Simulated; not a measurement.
# Ru7IrGe8Lu8, r2SCAN: a self-consistent calculation at fixed positions

Program: an electronic-structure code (development build), plane waves with its own PAW datasets. The cell is a crystal's, with a point defect. It was generated, and needn't be a real material.

## Input

Lengths are in Å, energies in eV and positions fractional. Keys for the starting density, mixing and convergence are left out.

```yaml
crystal:
  lattice:
    - [6.657635, 0.042056, -0.193594]
    - [0.052137, 8.83503, -0.061795]
    - [-0.205822, -0.052995, 7.165305]
  atoms:
    - { symbol: Ru, position: [0.158701, 0.128491, 0.571765] }
    - { symbol: Ru, position: [0.159051, 0.628148, 0.545838] }
    - { symbol: Ir, position: [0.332793, 0.370058, 0.051445] }
    - { symbol: Ru, position: [0.327274, 0.867687, 0.052682] }
    - { symbol: Ru, position: [0.668569, 0.123539, 0.932741] }
    - { symbol: Ru, position: [0.659664, 0.626209, 0.957425] }
    - { symbol: Ru, position: [0.844594, 0.388304, 0.44039] }
    - { symbol: Ru, position: [0.864291, 0.867803, 0.455447] }
    - { symbol: Ge, position: [0.798075, 0.127854, 0.617292] }
    - { symbol: Ge, position: [0.789807, 0.635902, 0.618789] }
    - { symbol: Ge, position: [0.699997, 0.379992, 0.105802] }
    - { symbol: Ge, position: [0.698647, 0.878592, 0.10359] }
    - { symbol: Ge, position: [0.311352, 0.12266, 0.887772] }
    - { symbol: Ge, position: [0.288658, 0.625596, 0.894885] }
    - { symbol: Ge, position: [0.219226, 0.371602, 0.38984] }
    - { symbol: Ge, position: [0.194771, 0.871267, 0.383374] }
    - { symbol: Lu, position: [0.495091, 0.127004, 0.305065] }
    - { symbol: Lu, position: [0.494833, 0.631535, 0.298882] }
    - { symbol: Lu, position: [0.999318, 0.368792, 0.788723] }
    - { symbol: Lu, position: [0.009986, 0.872424, 0.809767] }
    - { symbol: Lu, position: [0.988217, 0.115217, 0.187054] }
    - { symbol: Lu, position: [0.996247, 0.626256, 0.189326] }
    - { symbol: Lu, position: [0.509388, 0.374769, 0.673065] }
    - { symbol: Lu, position: [0.509599, 0.884886, 0.69063] }
kpoints:
  mp_grid: { grid: [3, 2, 3], shift: [0.5, 0.5, 0.5] }
magnetization:
  spin_polarized: false
scf:
  occupations: { method: fermi_dirac }
  lower_state_search: "off"
hamiltonian:
  pseudopotentials: { kind: paw }
  xc: r2scan
basis:
  ecutwfc: 500
```

## Result

- Free energy: -205573.8997 eV per cell, -8565.5792 eV per atom (its zero depends on the PAW datasets)
- Energy extrapolated to zero smearing: -205573.6646 eV per cell
- Valence electrons: 441
- k-points at the start of the run: 9
- Spin: not polarised

Electrons near each atom are the smooth valence density's integral over a sphere (radii in Å: Ru 1.40, Ir 1.40, Ge 1.40, Lu 1.40). The spheres may overlap, only waves up to 11 Å⁻¹ are summed, and the values aren't ionic charges.

| Atom | Electrons |
|---|---|
| Ru 1 | 15.39 |
| Ru 2 | 15.38 |
| Ir 3 | 16.23 |
| Ru 4 | 15.48 |
| Ru 5 | 15.50 |
| Ru 6 | 15.45 |
| Ru 7 | 15.36 |
| Ru 8 | 15.47 |
| Ge 9 | 13.43 |
| Ge 10 | 13.39 |
| Ge 11 | 13.43 |
| Ge 12 | 13.42 |
| Ge 13 | 13.55 |
| Ge 14 | 13.44 |
| Ge 15 | 13.37 |
| Ge 16 | 13.54 |
| Lu 17 | 22.93 |
| Lu 18 | 23.02 |
| Lu 19 | 23.08 |
| Lu 20 | 23.10 |
| Lu 21 | 22.97 |
| Lu 22 | 23.05 |
| Lu 23 | 22.98 |
| Lu 24 | 22.96 |

Long-wave Fourier components of the smooth valence density, as its integral over the cell times exp(-iG·r), in electrons:

| h k l | d, Å | Re | Im |
|---|---|---|---|
| 0 1 0 | 8.834 | 1.63 | 2.00 |
| 0 0 1 | 7.156 | 0.46 | 1.79 |
| 1 0 0 | 6.649 | 2.01 | -0.44 |
| 0 1 -1 | 5.598 | -2.10 | -1.94 |
| 0 1 1 | 5.523 | 8.74 | 8.32 |
| 1 1 0 | 5.342 | 2.77 | 4.85 |
| 1 -1 0 | 5.283 | 0.54 | -5.06 |
| 1 0 -1 | 5.017 | -11.3 | -2.46 |
| 1 0 1 | 4.737 | -17.6 | 2.79 |
| 0 2 0 | 4.417 | -3.37 | 0.44 |
| 1 1 -1 | 4.398 | 0.19 | 2.35 |
| 1 -1 -1 | 4.329 | 1.17 | 5.64 |
| 1 -1 1 | 4.176 | -2.39 | 0.69 |
| 1 1 1 | 4.173 | 4.14 | -5.44 |

This state isn't known to be the ground state.
